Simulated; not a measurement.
# Ag2Y2, r2SCAN: a self-consistent calculation at fixed positions

Program: an electronic-structure code (development build), plane waves with its own PAW datasets. The cell is a known structure type with other elements put in, at an estimated volume, with no exact symmetry. It was generated, and needn't be a real material.

## Input

Lengths are in Å, energies in eV and positions fractional. Keys for the starting density, mixing and convergence are left out.

```yaml
crystal:
  lattice:
    - [3.58083809, 0.02705143, -3.5420512]
    - [0.01369652, 3.52894428, -0.01335491]
    - [3.49613816, 0.00034162, 3.45735027]
  atoms:
    - { symbol: Ag, position: [0.988223, 0.031285, 0.027217] }
    - { symbol: Ag, position: [0.530359, 0.944415, 0.486516] }
    - { symbol: "Y", position: [0.055314, 0.450583, 0.502299] }
    - { symbol: "Y", position: [0.488554, 0.536627, 0.030943] }
kpoints:
  mp_grid: { grid: [4, 5, 4], shift: [0.5, 0.5, 0.5] }
magnetization:
  spin_polarized: false
scf:
  occupations: { method: fermi_dirac }
  lower_state_search: "off"
hamiltonian:
  pseudopotentials: { kind: paw }
  xc: r2scan
basis:
  ecutwfc: 500
```

## Result

- Free energy: -22928.0676 eV per cell, -5732.0169 eV per atom (its zero depends on the PAW datasets)
- Energy extrapolated to zero smearing: -22928.0247 eV per cell
- Valence electrons: 60
- k-points at the start of the run: 40
- Spin: not polarised

Electrons near each atom are the smooth valence density's integral over a sphere (radii in Å: Ag 1.40, Y 1.40). The spheres may overlap, only waves up to 11 Å⁻¹ are summed, and the values aren't ionic charges.

| Atom | Electrons |
|---|---|
| Ag 1 | 18.26 |
| Ag 2 | 18.29 |
| Y 3 | 8.91 |
| Y 4 | 8.93 |

Long-wave Fourier components of the smooth valence density, as the integral over the cell of the density times exp(-iG·r), in electrons:

| h k l | d, Å | Re | Im |
|---|---|---|---|
| 1 0 0 | 5.036 | -0.21 | 0.95 |
| 0 0 1 | 4.917 | -0.33 | -5.57 |
| 1 0 1 | 3.538 | 16.1 | 0.11 |
| 0 1 0 | 3.529 | 15.1 | 1.59 |
| 1 0 -1 | 3.499 | 15.4 | -0.02 |
| 1 1 0 | 2.905 | 0.01 | -4.17 |
| 1 -1 0 | 2.875 | 2.10 | 14.0 |
| 0 1 1 | 2.867 | 0.55 | -6.09 |
| 0 1 -1 | 2.867 | 0.17 | -1.76 |
| 2 0 0 | 2.518 | 28.1 | -4.50 |
| 1 1 1 | 2.508 | 28.8 | -2.16 |
| 1 1 -1 | 2.494 | 29.7 | 1.37 |
| 1 -1 1 | 2.489 | 27.6 | -5.76 |
| 1 -1 -1 | 2.475 | 25.1 | -2.18 |

This state isn't known to be the ground state.
